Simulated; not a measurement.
# F6CrHg, PBE +U: a self-consistent calculation at fixed positions

Program: an electronic-structure code (development build), plane waves with its own PAW datasets. The cell is a slab in vacuum. It was generated, and needn't be a real material.

## Input

Lengths are in Å, energies in eV and positions fractional. Keys for the starting density, mixing and convergence are left out.

```yaml
crystal:
  lattice:
    - [5.136847, 0.0, 0.0]
    - [-0.163665, -5.547829, 0.0]
    - [0.0, 0.0, 19.83272469]
  atoms:
    - { symbol: F, position: [0.001884, 0.580886, 0.50512609] }
    - { symbol: F, position: [0.530407, 0.447583, 0.57072201] }
    - { symbol: F, position: [0.490558, 0.65736, 0.45181726] }
    - { symbol: F, position: [0.361406, 0.880678, 0.57141542] }
    - { symbol: F, position: [0.829595, 0.010134, 0.50941555] }
    - { symbol: F, position: [0.336249, 0.154752, 0.42858458] }
    - { symbol: Cr, position: [0.704764, 0.72994, 0.53649999] }
    - { symbol: Hg, position: [0.141248, 0.217659, 0.53080143] }
kpoints:
  mp_grid: { grid: [4, 3, 1], shift: [0.5, 0.5, 0.0] }
magnetization:
  spin_polarized: true
scf:
  occupations: { method: fermi_dirac }
hamiltonian:
  pseudopotentials: { kind: paw }
  xc: pbe
  hubbard:
    projectors: all-electron-ortho-atomic
    sites: [{ species: Cr, l: d, u_eff: 5.59 }]
efield:
  axis: 3
  dipole_correction: true
  amplitude: 0.15
basis:
  ecutwfc: 420
```

## Result

- Free energy: -22033.4460 eV per cell, -2754.1807 eV per atom (its zero depends on the PAW datasets)
- Energy extrapolated to zero smearing: -22033.3705 eV per cell
- Valence electrons: 76
- k-points at the start of the run: 6
- Spin: collinear
- Total spin moment of the cell: about 2.0 μB

Electrons near each atom are the smooth valence density's integral over a sphere (radii in Å: F 0.96, Cr 1.40, Hg 1.40). The spheres may overlap, only waves up to 11 Å⁻¹ are summed, and the values aren't ionic charges. The spin moments are the program's own, from other spheres that don't overlap.

| Atom | Electrons | Spin moment, μB |
|---|---|---|
| F 1 | 6.70 | -0.03 |
| F 2 | 6.68 | -0.02 |
| F 3 | 6.51 | -0.36 |
| F 4 | 6.64 | -0.04 |
| F 5 | 6.82 | 0.00 |
| F 6 | 6.43 | -0.51 |
| Cr 7 | 13.97 | 2.27 |
| Hg 8 | 18.43 | -0.03 |

Eigenvalues of the Hubbard occupation matrices (spin up; spin down):

- Cr 7 3d: 0.25 0.29 0.96 0.96 0.97; 0.06 0.07 0.09 0.13 0.21

Long-wave Fourier components of the smooth valence density, as its integral over the cell times exp(-iG·r), in electrons:

| h k l | d, Å | Re | Im |
|---|---|---|---|
| 0 0 1 | 19.833 | -72.2 | 8.34 |
| 0 0 2 | 9.916 | 61.5 | -15.5 |
| 0 0 3 | 6.611 | -46.2 | 20.6 |
| 0 1 0 | 5.548 | 1.35 | 0.35 |
| 0 1 1 | 5.343 | -2.49 | -1.05 |
| 0 1 -1 | 5.343 | 0.03 | 0.16 |
| 1 0 0 | 5.135 | -3.83 | -5.91 |
| 1 0 1 | 4.971 | 1.08 | 5.29 |
| 1 0 -1 | 4.971 | 3.44 | 4.59 |
| 0 0 4 | 4.958 | 29.3 | -23.2 |
| 0 1 2 | 4.842 | 2.89 | 1.56 |
| 0 1 -2 | 4.842 | -1.06 | -0.20 |
| 1 0 2 | 4.560 | 4.20 | -3.39 |
| 1 0 -2 | 4.560 | -0.13 | -1.23 |

This state isn't known to be the ground state.
